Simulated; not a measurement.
# Ni2O8Cr4, PBE: a self-consistent calculation at fixed positions

Program: an electronic-structure code (development build), plane waves with its own PAW datasets. The cell is a slab in vacuum. It was generated, and needn't be a real material.

## Input

Lengths are in Å, energies in eV and positions fractional. Keys for the starting density, mixing and convergence are left out.

```yaml
crystal:
  lattice:
    - [6.087746, 0.0, 0.0]
    - [2.913555, -5.07103, 0.0]
    - [0.0, 0.0, 13.968675]
  atoms:
    - { symbol: Ni, position: [0.875255, 0.910178, 0.117913] }
    - { symbol: Ni, position: [0.188615, 0.255804, 0.004195] }
    - { symbol: O, position: [0.459717, 0.138641, 0.328668] }
    - { symbol: O, position: [0.716099, 0.220813, 0.140648] }
    - { symbol: O, position: [0.189689, 0.232253, 0.167287] }
    - { symbol: O, position: [0.761326, 0.735417, 0.16011] }
    - { symbol: O, position: [0.246896, 0.737976, 0.151613] }
    - { symbol: O, position: [0.054355, 0.120226, 0.318697] }
    - { symbol: O, position: [0.500113, 0.655479, 0.302551] }
    - { symbol: O, position: [0.059344, 0.599045, 0.306633] }
    - { symbol: Cr, position: [0.554518, 0.609065, 0.062861] }
    - { symbol: Cr, position: [0.359836, 0.450434, 0.242769] }
    - { symbol: Cr, position: [0.894863, 0.381797, 0.2318] }
    - { symbol: Cr, position: [0.425769, 0.90116, 0.238215] }
kpoints:
  mp_grid: { grid: [4, 4, 1], shift: [0.0, 0.0, 0.0] }
magnetization:
  spin_polarized: false
scf:
  occupations: { method: fermi_dirac }
  lower_state_search: "off"
hamiltonian:
  pseudopotentials: { kind: paw }
  xc: pbe
basis:
  ecutwfc: 420
```

## Result

- Free energy: -29715.4027 eV per cell, -2122.5288 eV per atom (its zero depends on the PAW datasets)
- Energy extrapolated to zero smearing: -29715.0149 eV per cell
- Valence electrons: 140
- k-points at the start of the run: 10
- Spin: not polarised

Electrons near each atom are the smooth valence density's integral over a sphere (radii in Å: Ni 1.38, O 0.95, Cr 1.40). The spheres may overlap, only waves up to 11 Å⁻¹ are summed, and the values aren't ionic charges.

| Atom | Electrons |
|---|---|
| Ni 1 | 19.34 |
| Ni 2 | 16.90 |
| O 3 | 5.46 |
| O 4 | 5.74 |
| O 5 | 5.66 |
| O 6 | 5.81 |
| O 7 | 5.64 |
| O 8 | 5.46 |
| O 9 | 5.83 |
| O 10 | 5.47 |
| Cr 11 | 12.94 |
| Cr 12 | 14.00 |
| Cr 13 | 14.11 |
| Cr 14 | 14.93 |

Long-wave Fourier components of the smooth valence density, as the integral over the cell of the density times exp(-iG·r), in electrons:

| h k l | d, Å | Re | Im |
|---|---|---|---|
| 0 0 1 | 13.969 | 50.3 | -99.8 |
| 0 0 2 | 6.984 | -34.0 | -37.3 |
| 1 0 0 | 5.279 | -1.47 | -11.8 |
| 1 1 0 | 5.160 | -10.3 | -12.7 |
| 0 1 0 | 5.071 | -5.56 | -4.94 |
| 1 0 1 | 4.938 | 1.75 | 3.95 |
| 1 0 -1 | 4.938 | 8.22 | -4.30 |
| 1 1 1 | 4.840 | -11.3 | -3.41 |
| 1 1 -1 | 4.840 | 1.01 | -4.89 |
| 0 1 1 | 4.767 | 3.69 | 1.74 |
| 0 1 -1 | 4.767 | -3.90 | -6.71 |
| 0 0 3 | 4.656 | 1.69 | 11.3 |
| 1 0 2 | 4.211 | 23.5 | -4.67 |
| 1 0 -2 | 4.211 | -10.1 | 5.26 |

This state isn't known to be the ground state. Spin polarisation was switched off, and a magnetic state may lie much lower.
